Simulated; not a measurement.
# Ti2C2, a composed functional: a self-consistent calculation at fixed positions

Program: an electronic-structure code (development build), plane waves with its own PAW datasets. The cell is disordered. It was generated, and needn't be a real material.

## Input

Lengths are in Å, energies in eV and positions fractional. Keys for the starting density, mixing and convergence are left out.

```yaml
crystal:
  lattice:
    - [3.312223, 0.678092, -0.324694]
    - [-0.81682, 3.540438, 0.716377]
    - [-0.408258, -0.289837, 3.329801]
  atoms:
    - { symbol: Ti, position: [0.719135, 0.923793, 0.760022] }
    - { symbol: Ti, position: [0.289569, 0.381036, 0.988088] }
    - { symbol: C, position: [0.236661, 0.844731, 0.264504] }
    - { symbol: C, position: [0.887072, 0.483407, 0.358696] }
kpoints:
  mp_grid: { grid: [5, 5, 6], shift: [0.0, 0.0, 0.0] }
magnetization:
  spin_polarized: false
scf:
  occupations: { method: cold, width: 0.0175 }
  lower_state_search: "off"
hamiltonian:
  pseudopotentials: { kind: paw }
  xc: { exchange: r2scan, correlation: pbe }
basis:
  ecutwfc: 500
```

## Result

- Free energy: -5510.6773 eV per cell, -1377.6693 eV per atom (its zero depends on the PAW datasets)
- Energy extrapolated to zero smearing: -5510.6773 eV per cell
- Valence electrons: 32
- k-points at the start of the run: 76
- Spin: not polarised

Electrons near each atom are the smooth valence density's integral over a sphere (radii in Å: Ti 1.40, C 1.06). The spheres may overlap, only waves up to 11 Å⁻¹ are summed, and the values aren't ionic charges.

| Atom | Electrons |
|---|---|
| Ti 1 | 11.36 |
| Ti 2 | 11.70 |
| C 3 | 3.96 |
| C 4 | 3.83 |

Long-wave Fourier components of the smooth valence density, as its integral over the cell times exp(-iG·r), in electrons:

| h k l | d, Å | Re | Im |
|---|---|---|---|
| 0 1 0 | 3.669 | 0.09 | 0.17 |
| 1 0 0 | 3.305 | -1.28 | -0.87 |
| 0 0 1 | 3.249 | 6.44 | 3.75 |
| 1 0 -1 | 2.635 | 4.35 | -3.95 |
| 0 1 1 | 2.606 | -4.51 | 1.58 |
| 1 -1 0 | 2.470 | 4.00 | 7.06 |
| 1 1 0 | 2.441 | -6.28 | 7.57 |
| 0 1 -1 | 2.290 | -1.74 | -8.65 |
| 1 -1 -1 | 2.267 | 13.1 | -0.14 |
| 1 0 1 | 2.092 | -7.13 | -6.94 |
| 1 1 -1 | 2.033 | 3.56 | 8.94 |
| 1 1 1 | 1.880 | -6.67 | 1.39 |
| 0 2 0 | 1.834 | 3.39 | 8.85 |
| 1 -1 1 | 1.761 | -0.87 | 5.19 |

This state isn't known to be the ground state.
